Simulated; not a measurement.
# S2YbNa, HSE06: a self-consistent calculation at fixed positions

Program: an electronic-structure code (development build), plane waves with its own PAW datasets. The cell matches entry 1537918 of the Crystallography Open Database, at 0.995 times its volume per atom.

## Input

Lengths are in Å, energies in eV and positions fractional. Keys for the starting density, mixing and convergence are left out.

```yaml
crystal:
  lattice:
    - [1.9516238, 1.12677075, 6.65515694]
    - [-1.9516238, 1.12677075, 6.65515694]
    - [0.0, -2.25354149, 6.65515694]
  atoms:
    - { symbol: S, position: [0.26, 0.26, 0.26] }
    - { symbol: S, position: [0.74, 0.74, 0.74] }
    - { symbol: Yb, position: [0.0, 0.0, 0.0], spin: 1.0 }
    - { symbol: Na, position: [0.5, 0.5, 0.5] }
kpoints:
  mp_grid: { grid: [5, 5, 5], shift: [0, 0, 0] }
magnetization:
  spin_polarized: true
scf:
  occupations: { method: gaussian, width: 0.0171 }
hamiltonian:
  pseudopotentials: { kind: paw }
  xc: hse06
basis:
  ecutwfc: 420
```

## Result

- Free energy: -17092.7989 eV per cell, -4273.1997 eV per atom (its zero depends on the PAW datasets)
- Energy extrapolated to zero smearing: -17092.7989 eV per cell
- Valence electrons: 45
- k-points at the start of the run: 19
- Spin: collinear
- Total spin moment of the cell: about 1.0 μB

Electrons near each atom are the smooth valence density's integral over a sphere (radii in Å: S 1.32, Yb 1.40, Na 1.40). The spheres may overlap, only waves up to 11 Å⁻¹ are summed, and the values aren't ionic charges. The spin moments are the program's own, from other spheres that don't overlap.

| Atom | Electrons | Spin moment, μB |
|---|---|---|
| S 1 | 5.46 | 0.01 |
| S 2 | 5.46 | 0.01 |
| Yb 3 | 21.86 | 0.97 |
| Na 4 | 8.24 | 0.00 |

Long-wave Fourier components of the smooth valence density, as the integral over the cell of the density times exp(-iG·r), in electrons:

| h k l | d, Å | Re | Im |
|---|---|---|---|
| 1 1 1 | 6.655 | 15.4 | 0.00 |
| 0 0 1 | 3.333 | 9.83 | 0.00 |
| 0 1 0 | 3.333 | 9.83 | 0.00 |
| 1 0 0 | 3.333 | 9.83 | 0.00 |
| 2 2 2 | 3.328 | 18.2 | 0.00 |
| 0 1 1 | 3.202 | 17.7 | 0.00 |
| 1 0 1 | 3.202 | 17.7 | 0.00 |
| 1 1 0 | 3.202 | 17.7 | 0.00 |
| 1 1 2 | 2.799 | 26.6 | 0.00 |
| 1 2 1 | 2.799 | 26.6 | 0.00 |
| 2 1 1 | 2.799 | 26.6 | 0.00 |
| 1 2 2 | 2.580 | 7.21 | 0.00 |
| 2 1 2 | 2.580 | 7.21 | 0.00 |
| 2 2 1 | 2.580 | 7.21 | 0.00 |

This state isn't known to be the ground state.
